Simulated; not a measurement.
# O6CoReSr2, BLYP: a self-consistent calculation at fixed positions

Program: an electronic-structure code (development build), plane waves with its own PAW datasets. The cell is strained, with displaced atoms. It was generated, and needn't be a real material.

## Input

Lengths are in Å, energies in eV and positions fractional. Keys for the starting density, mixing and convergence are left out.

```yaml
crystal:
  lattice:
    - [-0.007672, 5.448346, 0.023321]
    - [5.495225, -0.007672, -0.000238]
    - [2.743946, 2.70367, -3.90479]
  atoms:
    - { symbol: O, position: [0.219082, 0.313884, 0.007296] }
    - { symbol: O, position: [0.289385, 0.773802, 0.994147] }
    - { symbol: O, position: [0.773303, 0.729577, 0.982845] }
    - { symbol: O, position: [0.722285, 0.242483, 0.985093] }
    - { symbol: Co, position: [0.993577, 0.007492, 0.006064] }
    - { symbol: Re, position: [0.482494, 0.496433, 0.023194] }
    - { symbol: Sr, position: [0.73287, 0.251721, 0.485665] }
    - { symbol: Sr, position: [0.249271, 0.76187, 0.492556] }
    - { symbol: O, position: [0.247012, 0.242785, 0.497095] }
    - { symbol: O, position: [0.739313, 0.737647, 0.528515] }
kpoints:
  mp_grid: { grid: [4, 4, 5], shift: [0.5, 0.0, 0.5] }
magnetization:
  spin_polarized: true
scf:
  occupations: { method: fermi_dirac }
hamiltonian:
  pseudopotentials: { kind: paw }
  xc: blyp
basis:
  ecutwfc: 420
```

## Result

- Free energy: -26562.1793 eV per cell, -2656.2179 eV per atom (its zero depends on the PAW datasets)
- Energy extrapolated to zero smearing: -26562.1290 eV per cell
- Valence electrons: 88
- k-points at the start of the run: 40
- Spin: collinear
- Total spin moment of the cell: about 2.1 μB

Electrons near each atom are the smooth valence density's integral over a sphere (radii in Å: O 0.95, Co 1.39, Re 1.40, Sr 1.40). The spheres may overlap, only waves up to 11 Å⁻¹ are summed, and the values aren't ionic charges. The spin moments are the program's own, from other spheres that don't overlap.

| Atom | Electrons | Spin moment, μB |
|---|---|---|
| O 1 | 5.85 | 0.02 |
| O 2 | 5.83 | 0.02 |
| O 3 | 5.80 | 0.03 |
| O 4 | 5.78 | 0.04 |
| Co 5 | 16.96 | 2.11 |
| Re 6 | 15.22 | -0.13 |
| Sr 7 | 8.10 | 0.00 |
| Sr 8 | 8.08 | 0.00 |
| O 9 | 5.82 | 0.03 |
| O 10 | 5.78 | 0.04 |

Long-wave Fourier components of the smooth valence density, as its integral over the cell times exp(-iG·r), in electrons:

| h k l | d, Å | Re | Im |
|---|---|---|---|
| 0 1 1 | 4.499 | -0.15 | 0.45 |
| 0 1 0 | 4.498 | 2.16 | -0.58 |
| 1 0 0 | 4.491 | 2.32 | -0.43 |
| 1 0 1 | 4.455 | 2.30 | 0.54 |
| 0 0 1 | 3.916 | 22.1 | -1.01 |
| 1 -1 0 | 3.874 | 21.0 | 2.03 |
| 1 1 1 | 3.864 | 21.7 | -0.89 |
| 1 -1 -1 | 2.763 | 17.8 | 4.34 |
| 1 1 0 | 2.759 | 18.7 | 0.36 |
| 0 2 1 | 2.748 | 20.8 | -0.10 |
| 1 -1 1 | 2.746 | 18.3 | 3.23 |
| 1 1 2 | 2.742 | 18.5 | 0.31 |
| 2 0 1 | 2.724 | 19.8 | 1.97 |
| 1 0 -1 | 2.362 | 6.66 | -0.50 |

This state isn't known to be the ground state.
